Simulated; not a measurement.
# ThTe, r2SCAN: a self-consistent calculation at fixed positions

Program: an electronic-structure code (development build), plane waves with its own PAW datasets. The cell matches entry 1527468 of the Crystallography Open Database, at 1.012 times its volume per atom.

## Input

Lengths are in Å, energies in eV and positions fractional. Keys for the starting density, mixing and convergence are left out.

```yaml
crystal:
  lattice:
    - [3.839016, 0.0, 0.0]
    - [0.0, 3.839016, 0.0]
    - [0.0, 0.0, 3.839016]
  atoms:
    - { symbol: Th, position: [0.0, 0.0, 0.0] }
    - { symbol: Te, position: [0.5, 0.5, 0.5] }
kpoints:
  mp_grid: { grid: [5, 5, 5], shift: [0.5, 0.5, 0.5] }
magnetization:
  spin_polarized: false
scf:
  occupations: { method: fermi_dirac }
  lower_state_search: "off"
hamiltonian:
  pseudopotentials: { kind: paw }
  xc: r2scan
basis:
  ecutwfc: 500
```

## Result

- Free energy: -20241.8433 eV per cell, -10120.9216 eV per atom (its zero depends on the PAW datasets)
- Energy extrapolated to zero smearing: -20241.8160 eV per cell
- Valence electrons: 28
- k-points at the start of the run: 10
- Spin: not polarised

Electrons near each atom are the smooth valence density's integral over a sphere (radii in Å: Th 1.40, Te 1.40). The spheres may overlap, only waves up to 11 Å⁻¹ are summed, and the values aren't ionic charges.

| Atom | Electrons |
|---|---|
| Th 1 | 8.55 |
| Te 2 | 14.29 |

Long-wave Fourier components of the smooth valence density, as its integral over the cell times exp(-iG·r), in electrons:

| h k l | d, Å | Re | Im |
|---|---|---|---|
| 0 0 1 | 3.839 | -5.58 | 0.00 |
| 0 1 0 | 3.839 | -5.58 | 0.00 |
| 1 0 0 | 3.839 | -5.58 | 0.00 |
| 0 1 1 | 2.715 | 11.5 | 0.00 |
| 0 1 -1 | 2.715 | 11.5 | 0.00 |
| 1 0 1 | 2.715 | 11.5 | 0.00 |
| 1 0 -1 | 2.715 | 11.5 | 0.00 |
| 1 1 0 | 2.715 | 11.5 | 0.00 |
| 1 -1 0 | 2.715 | 11.5 | 0.00 |
| 1 1 1 | 2.216 | -5.27 | 0.00 |
| 1 1 -1 | 2.216 | -5.27 | 0.00 |
| 1 -1 1 | 2.216 | -5.27 | 0.00 |
| 1 -1 -1 | 2.216 | -5.27 | 0.00 |
| 0 0 2 | 1.919 | 6.53 | 0.00 |

This state isn't known to be the ground state.
